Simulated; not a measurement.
# CaAl2Ge2, HSE06: a self-consistent calculation at fixed positions

Program: an electronic-structure code (development build), plane waves with its own PAW datasets. The cell matches entry 8101147 of the Crystallography Open Database, at 0.991 times its volume per atom.

## Input

Lengths are in Å, energies in eV and positions fractional. Keys for the starting density, mixing and convergence are left out.

```yaml
crystal:
  lattice:
    - [4.163691, 0.0, 0.0]
    - [-2.081846, 3.605867, 0.0]
    - [0.0, 0.0, 7.155718]
  atoms:
    - { symbol: Ca, position: [0.0, 0.0, 0.0] }
    - { symbol: Al, position: [0.3333, 0.6667, 0.6293] }
    - { symbol: Al, position: [0.6667, 0.3333, 0.3707] }
    - { symbol: Ge, position: [0.3333, 0.6667, 0.26217] }
    - { symbol: Ge, position: [0.6667, 0.3333, 0.73783] }
kpoints:
  mp_grid: { grid: [3, 3, 2], shift: [0, 0, 0] }
magnetization:
  spin_polarized: false
scf:
  occupations: { method: cold, width: 0.0474 }
hamiltonian:
  pseudopotentials: { kind: paw }
  xc: hse06
basis:
  ecutwfc: 420
```

## Result

The hybrid ran on the mesh above. Its free energy and density were then corrected to a 5×5×3 mesh, by adding the change that a PBE run showed between the two meshes.

- Free energy: -11487.1704 eV per cell, -2297.4341 eV per atom (its zero depends on the PAW datasets)
- Valence electrons: 44
- k-points at the start of the run: 8
- Spin: not polarised

Electrons near each atom are the smooth valence density's integral over a sphere (radii in Å: Ca 1.40, Al 1.40, Ge 1.40). The spheres may overlap, only waves up to 11 Å⁻¹ are summed, and the values aren't ionic charges.

| Atom | Electrons |
|---|---|
| Ca 1 | 8.45 |
| Al 2 | 2.16 |
| Al 3 | 2.16 |
| Ge 4 | 13.25 |
| Ge 5 | 13.25 |

Long-wave Fourier components of the smooth valence density, as its integral over the cell times exp(-iG·r), in electrons:

| h k l | d, Å | Re | Im |
|---|---|---|---|
| 0 0 1 | 7.156 | 3.66 | 0.00 |
| 0 1 0 | 3.606 | -5.32 | 0.00 |
| 1 0 0 | 3.606 | -5.32 | 0.00 |
| 1 -1 0 | 3.606 | -5.33 | 0.00 |
| 0 0 2 | 3.578 | -15.0 | 0.00 |
| 0 1 1 | 3.220 | 23.9 | 0.00 |
| 0 1 -1 | 3.220 | -9.64 | 0.00 |
| 1 0 1 | 3.220 | -9.64 | 0.00 |
| 1 0 -1 | 3.220 | 23.9 | 0.00 |
| 1 -1 1 | 3.220 | 23.9 | 0.00 |
| 1 -1 -1 | 3.220 | -9.64 | 0.00 |
| 0 1 2 | 2.540 | 11.4 | 0.00 |
| 0 1 -2 | 2.540 | 15.5 | 0.00 |
| 1 0 2 | 2.540 | 15.5 | 0.00 |

This state isn't known to be the ground state.
